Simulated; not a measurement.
# C3NSOH7, r2SCAN: a self-consistent calculation at fixed positions

Program: an electronic-structure code (development build), plane waves with its own PAW datasets. The system is an isolated atom, molecule or cluster in a periodic box.

## Input

Lengths are in Å, energies in eV and positions fractional. Keys for the starting density, mixing and convergence are left out.

```yaml
crystal:
  lattice:
    - [13.19084, 0.0, 0.0]
    - [0.0, 11.725906, 0.0]
    - [0.0, 0.0, 12.003107]
  atoms:
    - { symbol: C, position: [0.538095684, 0.576741659, 0.44920804] }
    - { symbol: "N", position: [0.553910626, 0.465689593, 0.497800481] }
    - { symbol: S, position: [0.588078376, 0.474595916, 0.642931894] }
    - { symbol: C, position: [0.445735216, 0.42033402, 0.500345483] }
    - { symbol: C, position: [0.37519701, 0.528471811, 0.503911046] }
    - { symbol: O, position: [0.437128104, 0.619812662, 0.476342569] }
    - { symbol: H, position: [0.596654908, 0.634490785, 0.472845347] }
    - { symbol: H, position: [0.5425733, 0.564099093, 0.357068106] }
    - { symbol: H, position: [0.6750831, 0.541351583, 0.617254361] }
    - { symbol: H, position: [0.437775467, 0.36805803, 0.565771377] }
    - { symbol: H, position: [0.434028037, 0.365509215, 0.426915486] }
    - { symbol: H, position: [0.3249169, 0.514924359, 0.425253068] }
    - { symbol: H, position: [0.339130269, 0.526633793, 0.570261513] }
kpoints:
  mp_grid: { grid: [1, 1, 1], shift: [0.0, 0.0, 0.0] }
magnetization:
  spin_polarized: false
scf:
  occupations: { method: gaussian, width: 0.016 }
  lower_state_search: "off"
hamiltonian:
  pseudopotentials: { kind: paw }
  xc: r2scan
basis:
  ecutwfc: 500
```

## Result

- Free energy: -2723.1931 eV per cell, -209.4764 eV per atom (its zero depends on the PAW datasets)
- Energy extrapolated to zero smearing: -2723.1931 eV per cell
- Valence electrons: 36
- k-points at the start of the run: 1
- Spin: not polarised

Electrons near each atom are the smooth valence density's integral over a sphere (radii in Å: C 1.06, N 1.02, S 1.32, O 0.95, H 0.66). The spheres may overlap, only waves up to 11 Å⁻¹ are summed, and the values aren't ionic charges.

| Atom | Electrons |
|---|---|
| C 1 | 4.83 |
| N 2 | 5.30 |
| S 3 | 5.57 |
| C 4 | 4.70 |
| C 5 | 4.94 |
| O 6 | 5.99 |
| H 7 | 0.92 |
| H 8 | 0.86 |
| H 9 | 0.70 |
| H 10 | 1.01 |
| H 11 | 0.87 |
| H 12 | 0.82 |
| H 13 | 1.12 |

Long-wave Fourier components of the smooth valence density, as its integral over the cell times exp(-iG·r), in electrons:

| h k l | d, Å | Re | Im |
|---|---|---|---|
| 1 0 0 | 13.191 | -30.1 | -1.51 |
| 0 0 1 | 12.003 | -31.4 | 2.10 |
| 0 1 0 | 11.726 | -30.8 | 2.89 |
| 1 0 1 | 8.878 | 23.8 | 1.53 |
| 1 0 -1 | 8.878 | 29.0 | 3.93 |
| 1 1 0 | 8.764 | 26.5 | -1.50 |
| 1 -1 0 | 8.764 | 24.6 | 3.24 |
| 0 1 1 | 8.388 | 28.7 | -5.24 |
| 0 1 -1 | 8.388 | 24.8 | -0.61 |
| 1 1 1 | 7.078 | -22.6 | 2.13 |
| 1 1 -1 | 7.078 | -23.7 | -1.37 |
| 1 -1 1 | 7.078 | -17.3 | -3.27 |
| 1 -1 -1 | 7.078 | -25.5 | -5.57 |
| 2 0 0 | 6.595 | 16.7 | 1.57 |

This state isn't known to be the ground state.
